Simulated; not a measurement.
# Ir4Ge4Al2, r2SCAN: a self-consistent calculation at fixed positions

Program: an electronic-structure code (development build), plane waves with its own PAW datasets. The cell is a crystal's, with a point defect. It was generated, and needn't be a real material.

## Input

Lengths are in Å, energies in eV and positions fractional. Keys for the starting density, mixing and convergence are left out.

```yaml
crystal:
  lattice:
    - [3.918148, 0.063166, -0.045677]
    - [0.063166, 3.841594, 0.007716]
    - [-0.108699, 0.018363, 9.460832]
  atoms:
    - { symbol: Ir, position: [0.000863, 0.016517, 0.002071] }
    - { symbol: Ir, position: [0.491752, 0.507119, 0.997708] }
    - { symbol: Ge, position: [0.017481, 0.502833, 0.862053] }
    - { symbol: Al, position: [0.526292, 0.998496, 0.145582] }
    - { symbol: Al, position: [0.004858, 0.491125, 0.268709] }
    - { symbol: Ge, position: [0.489152, 0.991794, 0.733125] }
    - { symbol: Ge, position: [0.983043, 0.991618, 0.489366] }
    - { symbol: Ge, position: [0.505699, 0.535354, 0.504847] }
    - { symbol: Ir, position: [0.005806, 0.520542, 0.631118] }
    - { symbol: Ir, position: [0.514651, 0.98708, 0.36523] }
kpoints:
  mp_grid: { grid: [5, 5, 2], shift: [0.0, 0.5, 0.0] }
magnetization:
  spin_polarized: false
scf:
  occupations: { method: fermi_dirac }
  lower_state_search: "off"
hamiltonian:
  pseudopotentials: { kind: paw }
  xc: r2scan
basis:
  ecutwfc: 500
```

## Result

- Free energy: -66082.6826 eV per cell, -6608.2683 eV per atom (its zero depends on the PAW datasets)
- Energy extrapolated to zero smearing: -66082.6367 eV per cell
- Valence electrons: 130
- k-points at the start of the run: 26
- Spin: not polarised

Electrons near each atom are the smooth valence density's integral over a sphere (radii in Å: Ir 1.40, Ge 1.40, Al 1.40). The spheres may overlap, only waves up to 11 Å⁻¹ are summed, and the values aren't ionic charges.

| Atom | Electrons |
|---|---|
| Ir 1 | 16.52 |
| Ir 2 | 16.53 |
| Ge 3 | 14.36 |
| Al 4 | 3.68 |
| Al 5 | 1.88 |
| Ge 6 | 12.80 |
| Ge 7 | 14.25 |
| Ge 8 | 14.23 |
| Ir 9 | 16.83 |
| Ir 10 | 17.00 |

Long-wave Fourier components of the smooth valence density, as its integral over the cell times exp(-iG·r), in electrons:

| h k l | d, Å | Re | Im |
|---|---|---|---|
| 0 0 1 | 9.459 | -7.53 | 18.2 |
| 0 0 2 | 4.729 | 32.7 | 8.74 |
| 1 0 0 | 3.916 | -0.14 | -0.22 |
| 0 1 0 | 3.840 | 0.38 | 5.54 |
| 1 0 -1 | 3.648 | 4.18 | -16.8 |
| 1 0 1 | 3.589 | 9.98 | 10.3 |
| 0 1 1 | 3.564 | -8.51 | -21.2 |
| 0 1 -1 | 3.552 | -6.20 | 10.9 |
| 0 0 3 | 3.153 | 12.4 | -4.47 |
| 1 0 -2 | 3.051 | 8.39 | 8.11 |
| 0 1 2 | 2.988 | -7.47 | 10.3 |
| 1 0 2 | 2.982 | 7.50 | -4.90 |
| 0 1 -2 | 2.975 | -8.33 | -7.49 |
| 1 1 0 | 2.788 | -0.83 | -0.03 |

This state isn't known to be the ground state.
